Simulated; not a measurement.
# Tl2CdGeSe4, revPBE: a self-consistent calculation at fixed positions

Program: an electronic-structure code (development build), plane waves with its own PAW datasets. The cell is a known structure type with other elements put in, at an estimated volume. It was generated, and needn't be a real material.

## Input

Lengths are in Å, energies in eV and positions fractional. Keys for the starting density, mixing and convergence are left out.

```yaml
crystal:
  lattice:
    - [-3.971794, 3.971794, 3.353459]
    - [3.971794, -3.971794, 3.353459]
    - [3.971794, 3.971794, -3.353459]
  atoms:
    - { symbol: Tl, position: [0.5, 0.0, 0.5] }
    - { symbol: Tl, position: [0.0, 0.5, 0.5] }
    - { symbol: Cd, position: [0.5, 0.5, 0.0] }
    - { symbol: Ge, position: [0.0, 0.0, 0.0] }
    - { symbol: Se, position: [0.94972, 0.94972, 0.34988] }
    - { symbol: Se, position: [0.05028, 0.40016, 0.0] }
    - { symbol: Se, position: [0.59984, 0.59984, 0.65012] }
    - { symbol: Se, position: [0.40016, 0.05028, 0.0] }
kpoints:
  mp_grid: { grid: [4, 4, 3], shift: [0.0, 0.0, 0.0] }
magnetization:
  spin_polarized: false
scf:
  occupations: { method: fermi_dirac, width: 0.1013 }
  lower_state_search: "off"
hamiltonian:
  pseudopotentials: { kind: paw }
  xc: revpbe
basis:
  ecutwfc: 420
```

## Result

- Free energy: -57365.7827 eV per cell, -7170.7228 eV per atom (its zero depends on the PAW datasets)
- Energy extrapolated to zero smearing: -57365.7804 eV per cell
- Valence electrons: 124
- k-points at the start of the run: 17
- Spin: not polarised

Electrons near each atom are the smooth valence density's integral over a sphere (radii in Å: Tl 1.40, Cd 1.40, Ge 1.40, Se 1.40). The spheres may overlap, only waves up to 11 Å⁻¹ are summed, and the values aren't ionic charges.

| Atom | Electrons |
|---|---|
| Tl 1 | 11.15 |
| Tl 2 | 11.15 |
| Cd 3 | 18.70 |
| Ge 4 | 12.87 |
| Se 5 | 14.97 |
| Se 6 | 14.97 |
| Se 7 | 14.97 |
| Se 8 | 14.97 |

Long-wave Fourier components of the smooth valence density, as its integral over the cell times exp(-iG·r), in electrons:

| h k l | d, Å | Re | Im |
|---|---|---|---|
| 0 0 1 | 5.617 | 20.3 | 0.00 |
| 1 -1 0 | 5.617 | 20.3 | 0.00 |
| 1 0 0 | 5.125 | -1.30 | 0.00 |
| 0 1 0 | 5.125 | -1.30 | 0.00 |
| 0 1 -1 | 5.125 | -1.30 | 0.00 |
| 1 0 -1 | 5.125 | -1.30 | 0.00 |
| 1 -1 1 | 3.972 | 14.5 | 0.00 |
| 1 -1 -1 | 3.972 | 14.5 | 0.00 |
| 1 1 -1 | 3.353 | -4.58 | 0.00 |
| 0 1 1 | 3.139 | -5.90 | -32.0 |
| 0 1 -2 | 3.139 | -5.90 | -32.0 |
| 1 0 1 | 3.139 | -5.90 | -32.0 |
| 1 0 -2 | 3.139 | -5.90 | -32.0 |
| 1 -2 1 | 3.139 | -5.90 | -32.0 |

This state isn't known to be the ground state.
